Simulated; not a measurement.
# Se7Be4Te, a composed functional: a self-consistent calculation at fixed positions

Program: an electronic-structure code (development build), plane waves with its own PAW datasets. The cell is a known structure type with other elements put in, at an estimated volume. It was generated, and needn't be a real material.

## Input

Lengths are in Å, energies in eV and positions fractional. Keys for the starting density, mixing and convergence are left out.

```yaml
crystal:
  lattice:
    - [0.0, 4.794972, 4.794972]
    - [4.794972, 0.0, 4.794972]
    - [4.794972, 4.794972, 0.0]
  atoms:
    - { symbol: Se, position: [0.75, 0.75, 0.75] }
    - { symbol: Se, position: [0.7468, 0.2532, 0.2532] }
    - { symbol: Se, position: [0.7468, 0.2532, 0.7468] }
    - { symbol: Se, position: [0.2532, 0.7468, 0.7468] }
    - { symbol: Se, position: [0.2532, 0.7468, 0.2532] }
    - { symbol: Se, position: [0.7468, 0.7468, 0.2532] }
    - { symbol: Se, position: [0.2532, 0.2532, 0.7468] }
    - { symbol: Be, position: [0.627, 0.627, 0.627] }
    - { symbol: Be, position: [0.119, 0.627, 0.627] }
    - { symbol: Be, position: [0.627, 0.627, 0.119] }
    - { symbol: Be, position: [0.627, 0.119, 0.627] }
    - { symbol: Te, position: [0.0, 0.0, 0.0] }
kpoints:
  mp_grid: { grid: [3, 3, 3], shift: [0.0, 0.0, 0.0] }
magnetization:
  spin_polarized: false
scf:
  occupations: { method: fermi_dirac }
  lower_state_search: "off"
hamiltonian:
  pseudopotentials: { kind: paw }
  xc: { exchange: r2scan, correlation: pbe }
basis:
  ecutwfc: 500
```

## Result

- Free energy: -45712.2860 eV per cell, -3809.3572 eV per atom (its zero depends on the PAW datasets)
- Energy extrapolated to zero smearing: -45712.2351 eV per cell
- Valence electrons: 136
- k-points at the start of the run: 4
- Spin: not polarised

Electrons near each atom are the smooth valence density's integral over a sphere (radii in Å: Se 1.40, Be 1.31, Te 1.40). The spheres may overlap, only waves up to 11 Å⁻¹ are summed, and the values aren't ionic charges.

| Atom | Electrons |
|---|---|
| Se 1 | 15.62 |
| Se 2 | 15.43 |
| Se 3 | 15.43 |
| Se 4 | 15.43 |
| Se 5 | 15.43 |
| Se 6 | 15.43 |
| Se 7 | 15.43 |
| Be 8 | 2.88 |
| Be 9 | 2.88 |
| Be 10 | 2.88 |
| Be 11 | 2.88 |
| Te 12 | 14.53 |

Long-wave Fourier components of the smooth valence density, as its integral over the cell times exp(-iG·r), in electrons:

| h k l | d, Å | Re | Im |
|---|---|---|---|
| 0 0 1 | 5.537 | 9.56 | 16.0 |
| 0 1 0 | 5.537 | 9.56 | 16.0 |
| 1 0 0 | 5.537 | 9.56 | 16.0 |
| 1 1 1 | 5.537 | 9.56 | -16.0 |
| 0 1 1 | 4.795 | 25.6 | 0.00 |
| 1 0 1 | 4.795 | 25.6 | 0.00 |
| 1 1 0 | 4.795 | 25.6 | 0.00 |
| 0 1 -1 | 3.391 | -1.67 | 0.00 |
| 1 0 -1 | 3.391 | -1.67 | 0.00 |
| 1 1 2 | 3.391 | -1.67 | 0.00 |
| 1 -1 0 | 3.391 | -1.67 | 0.00 |
| 1 2 1 | 3.391 | -1.67 | 0.00 |
| 2 1 1 | 3.391 | -1.67 | 0.00 |
| 0 1 2 | 2.892 | 10.2 | -10.1 |

This state isn't known to be the ground state.
